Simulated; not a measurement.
# Hg2Nd2, PBE: a self-consistent calculation at fixed positions

Program: an electronic-structure code (development build), plane waves with its own PAW datasets. The cell is strained, with displaced atoms. It was generated, and needn't be a real material.

## Input

Lengths are in Å, energies in eV and positions fractional. Keys for the starting density, mixing and convergence are left out.

```yaml
crystal:
  lattice:
    - [3.874869, -0.052355, -3.934382]
    - [0.001893, 3.84232, 0.054248]
    - [3.835549, 0.056142, 3.895063]
  atoms:
    - { symbol: Hg, position: [0.016664, 0.904256, 0.985241] }
    - { symbol: Hg, position: [0.475663, 0.983945, 0.442522] }
    - { symbol: Nd, position: [0.060652, 0.478849, 0.505958], spin: 3.0 }
    - { symbol: Nd, position: [0.535292, 0.4964, 0.002973], spin: 3.0 }
kpoints:
  mp_grid: { grid: [3, 5, 4], shift: [0.5, 0.5, 0.5] }
magnetization:
  spin_polarized: true
scf:
  occupations: { method: methfessel_paxton, width: 0.1172 }
hamiltonian:
  pseudopotentials: { kind: paw }
  xc: pbe
basis:
  ecutwfc: 420
```

## Result

- Free energy: -42290.4178 eV per cell, -10572.6044 eV per atom (its zero depends on the PAW datasets)
- Energy extrapolated to zero smearing: -42290.4160 eV per cell
- Valence electrons: 68
- k-points at the start of the run: 30
- Spin: collinear
- Total spin moment of the cell: about 7.4 μB

Electrons near each atom are the smooth valence density's integral over a sphere (radii in Å: Hg 1.40, Nd 1.40). The spheres may overlap, only waves up to 11 Å⁻¹ are summed, and the values aren't ionic charges. The spin moments are the program's own, from other spheres that don't overlap.

| Atom | Electrons | Spin moment, μB |
|---|---|---|
| Hg 1 | 18.65 | 0.02 |
| Hg 2 | 18.69 | 0.02 |
| Nd 3 | 11.56 | 3.42 |
| Nd 4 | 11.55 | 3.44 |

Long-wave Fourier components of the smooth valence density, as the integral over the cell of the density times exp(-iG·r), in electrons:

| h k l | d, Å | Re | Im |
|---|---|---|---|
| 1 0 0 | 5.521 | -0.41 | -6.09 |
| 0 0 1 | 5.465 | 1.04 | -4.29 |
| 1 0 -1 | 3.913 | 12.8 | -1.38 |
| 1 0 1 | 3.855 | 11.8 | 12.7 |
| 0 1 0 | 3.841 | 10.1 | 8.61 |
| 1 -1 0 | 3.181 | -2.39 | -7.42 |
| 0 1 1 | 3.173 | -1.70 | 3.21 |
| 1 1 0 | 3.126 | -1.09 | 3.27 |
| 0 1 -1 | 3.113 | -1.29 | 10.5 |
| 1 -1 -1 | 2.780 | 30.3 | -16.0 |
| 2 0 0 | 2.760 | 32.0 | -5.52 |
| 0 0 2 | 2.732 | 31.5 | 9.03 |
| 1 1 1 | 2.723 | 30.0 | 10.1 |
| 1 -1 1 | 2.719 | 30.3 | -6.52 |

This state isn't known to be the ground state. An open f shell has many self-consistent states, and a run often ends in a higher one.
